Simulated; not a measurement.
# HgCl4, BLYP: a self-consistent calculation at fixed positions

Program: an electronic-structure code (development build), plane waves with its own PAW datasets. The system is an isolated atom, molecule or cluster in a periodic box.

## Input

Lengths are in Å, energies in eV and positions fractional. Keys for the starting density, mixing and convergence are left out.

```yaml
crystal:
  lattice:
    - [11.745153, 0.0, 0.0]
    - [0.0, 11.577457, 0.0]
    - [0.0, 0.0, 11.700361]
  atoms:
    - { symbol: Hg, position: [0.512060043, 0.481536838, 0.524139774] }
    - { symbol: Cl, position: [0.609188863, 0.555243632, 0.366222498] }
    - { symbol: Cl, position: [0.441007082, 0.629889782, 0.631926075] }
    - { symbol: Cl, position: [0.635174153, 0.372282812, 0.633777502] }
    - { symbol: Cl, position: [0.364825847, 0.370110218, 0.460510317] }
kpoints:
  mp_grid: { grid: [1, 1, 1], shift: [0.0, 0.0, 0.0] }
magnetization:
  spin_polarized: false
scf:
  occupations: { method: fermi_dirac }
  lower_state_search: "off"
hamiltonian:
  pseudopotentials: { kind: paw }
  xc: blyp
basis:
  ecutwfc: 420
```

## Result

- Free energy: -18178.4327 eV per cell, -3635.6865 eV per atom (its zero depends on the PAW datasets)
- Energy extrapolated to zero smearing: -18178.2320 eV per cell
- Valence electrons: 48
- k-points at the start of the run: 1
- Spin: not polarised

Electrons near each atom are the smooth valence density's integral over a sphere (radii in Å: Hg 1.40, Cl 1.28). The spheres may overlap, only waves up to 11 Å⁻¹ are summed, and the values aren't ionic charges.

| Atom | Electrons |
|---|---|
| Hg 1 | 18.83 |
| Cl 2 | 6.09 |
| Cl 3 | 6.12 |
| Cl 4 | 6.11 |
| Cl 5 | 6.13 |

Long-wave Fourier components of the smooth valence density, as its integral over the cell times exp(-iG·r), in electrons:

| h k l | d, Å | Re | Im |
|---|---|---|---|
| 1 0 0 | 11.745 | -39.4 | 3.27 |
| 0 0 1 | 11.700 | -38.9 | 6.18 |
| 0 1 0 | 11.578 | -39.1 | -4.75 |
| 1 0 1 | 8.289 | 32.2 | -6.66 |
| 1 0 -1 | 8.289 | 32.6 | 4.51 |
| 1 1 0 | 8.245 | 33.2 | -1.43 |
| 1 -1 0 | 8.245 | 32.3 | -5.87 |
| 0 1 1 | 8.230 | 33.0 | 1.33 |
| 0 1 -1 | 8.230 | 31.4 | 8.83 |
| 1 1 1 | 6.740 | -27.2 | 7.93 |
| 1 1 -1 | 6.740 | -26.5 | -10.2 |
| 1 -1 1 | 6.740 | -28.7 | 2.93 |
| 1 -1 -1 | 6.740 | -27.6 | 6.54 |
| 2 0 0 | 5.873 | 21.0 | -4.38 |

This state isn't known to be the ground state.
